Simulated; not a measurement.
# LuB2Ru2, r2SCAN: a self-consistent calculation at fixed positions

Program: an electronic-structure code (development build), plane waves with its own PAW datasets. The cell is a known structure type with other elements put in, at an estimated volume. It was generated, and needn't be a real material.

## Input

Lengths are in Å, energies in eV and positions fractional. Keys for the starting density, mixing and convergence are left out.

```yaml
crystal:
  lattice:
    - [0.0, 3.86042216, 0.0]
    - [3.86042216, 0.0, 0.0]
    - [1.93021108, 1.93021108, -4.39504943]
  atoms:
    - { symbol: Lu, position: [0.0, 0.0, 0.0] }
    - { symbol: B, position: [0.378, 0.378, 0.244] }
    - { symbol: B, position: [0.622, 0.622, 0.756] }
    - { symbol: Ru, position: [0.75, 0.25, 0.5] }
    - { symbol: Ru, position: [0.25, 0.75, 0.5] }
kpoints:
  mp_grid: { grid: [5, 5, 4], shift: [0.0, 0.0, 0.0] }
magnetization:
  spin_polarized: false
scf:
  occupations: { method: cold, width: 0.2542 }
  lower_state_search: "off"
hamiltonian:
  pseudopotentials: { kind: paw }
  xc: r2scan
basis:
  ecutwfc: 500
```

## Result

- Free energy: -26840.4849 eV per cell, -5368.0970 eV per atom (its zero depends on the PAW datasets)
- Energy extrapolated to zero smearing: -26840.4880 eV per cell
- Valence electrons: 63
- k-points at the start of the run: 33
- Spin: not polarised

Electrons near each atom are the smooth valence density's integral over a sphere (radii in Å: Lu 1.40, B 1.15, Ru 1.40). The spheres may overlap, only waves up to 11 Å⁻¹ are summed, and the values aren't ionic charges.

| Atom | Electrons |
|---|---|
| Lu 1 | 22.96 |
| B 2 | 2.88 |
| B 3 | 2.88 |
| Ru 4 | 15.58 |
| Ru 5 | 15.58 |

Long-wave Fourier components of the smooth valence density, as the integral over the cell of the density times exp(-iG·r), in electrons:

| h k l | d, Å | Re | Im |
|---|---|---|---|
| 0 0 1 | 4.395 | -4.44 | 0.00 |
| 0 1 0 | 3.535 | 16.3 | 0.00 |
| 0 1 1 | 3.535 | 16.3 | 0.00 |
| 1 0 0 | 3.535 | 16.3 | 0.00 |
| 1 0 1 | 3.535 | 16.3 | 0.00 |
| 1 1 1 | 2.730 | 0.91 | 0.00 |
| 1 -1 0 | 2.730 | 0.91 | 0.00 |
| 0 1 2 | 2.334 | 15.5 | 0.00 |
| 0 1 -1 | 2.334 | 15.5 | 0.00 |
| 1 0 2 | 2.334 | 15.5 | 0.00 |
| 1 0 -1 | 2.334 | 15.5 | 0.00 |
| 1 1 0 | 2.319 | 28.8 | 0.00 |
| 1 1 2 | 2.319 | 28.8 | 0.00 |
| 1 -1 1 | 2.319 | 28.8 | 0.00 |

This state isn't known to be the ground state.
